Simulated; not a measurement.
# Pt4Cl2, PBE: a self-consistent calculation at fixed positions

Program: an electronic-structure code (development build), plane waves with its own PAW datasets. The cell is a known structure type with other elements put in, then strained and with its atoms displaced. It was generated, and needn't be a real material.

## Input

Lengths are in Å, energies in eV and positions fractional. Keys for the starting density, mixing and convergence are left out.

```yaml
crystal:
  lattice:
    - [-5.564031, 0.032593, 0.117102]
    - [-0.086154, -0.170708, 4.188847]
    - [-0.071246, 4.945762, 1.893883]
  atoms:
    - { symbol: Pt, position: [0.755596, 0.610045, 0.763854] }
    - { symbol: Pt, position: [0.246551, 0.378603, 0.233114] }
    - { symbol: Pt, position: [0.999822, 0.998312, 0.996771] }
    - { symbol: Pt, position: [0.504329, 0.011832, 0.994047] }
    - { symbol: Cl, position: [0.743363, 0.328227, 0.346236] }
    - { symbol: Cl, position: [0.254089, 0.676463, 0.655888] }
kpoints:
  mp_grid: { grid: [3, 5, 4], shift: [0.5, 0.5, 0.5] }
magnetization:
  spin_polarized: false
scf:
  occupations: { method: fermi_dirac }
  lower_state_search: "off"
hamiltonian:
  pseudopotentials: { kind: paw }
  xc: pbe
basis:
  ecutwfc: 420
```

## Result

- Free energy: -52246.7410 eV per cell, -8707.7902 eV per atom (its zero depends on the PAW datasets)
- Energy extrapolated to zero smearing: -52246.6165 eV per cell
- Valence electrons: 86
- k-points at the start of the run: 30
- Spin: not polarised

Electrons near each atom are the smooth valence density's integral over a sphere (radii in Å: Pt 1.40, Cl 1.28). The spheres may overlap, only waves up to 11 Å⁻¹ are summed, and the values aren't ionic charges.

| Atom | Electrons |
|---|---|
| Pt 1 | 16.69 |
| Pt 2 | 16.69 |
| Pt 3 | 16.78 |
| Pt 4 | 16.79 |
| Cl 5 | 6.06 |
| Cl 6 | 6.06 |

Long-wave Fourier components of the smooth valence density, as its integral over the cell times exp(-iG·r), in electrons:

| h k l | d, Å | Re | Im |
|---|---|---|---|
| 1 0 0 | 5.560 | 0.49 | 0.43 |
| 0 0 1 | 5.018 | 26.4 | 0.92 |
| 0 1 0 | 3.971 | 2.48 | -1.50 |
| 1 0 1 | 3.752 | -17.9 | 0.08 |
| 0 1 1 | 3.749 | 2.64 | -0.85 |
| 1 0 -1 | 3.700 | 18.3 | 0.07 |
| 1 1 0 | 3.286 | -9.00 | 0.81 |
| 1 -1 0 | 3.180 | 8.18 | -1.41 |
| 1 1 1 | 3.173 | 8.53 | 1.77 |
| 1 -1 -1 | 3.048 | -9.02 | 0.56 |
| 2 0 0 | 2.780 | -6.07 | -0.35 |
| 0 1 -1 | 2.720 | 36.7 | -0.93 |
| 0 1 2 | 2.514 | 33.7 | 0.92 |
| 0 0 2 | 2.509 | -1.61 | 0.72 |

This state isn't known to be the ground state.
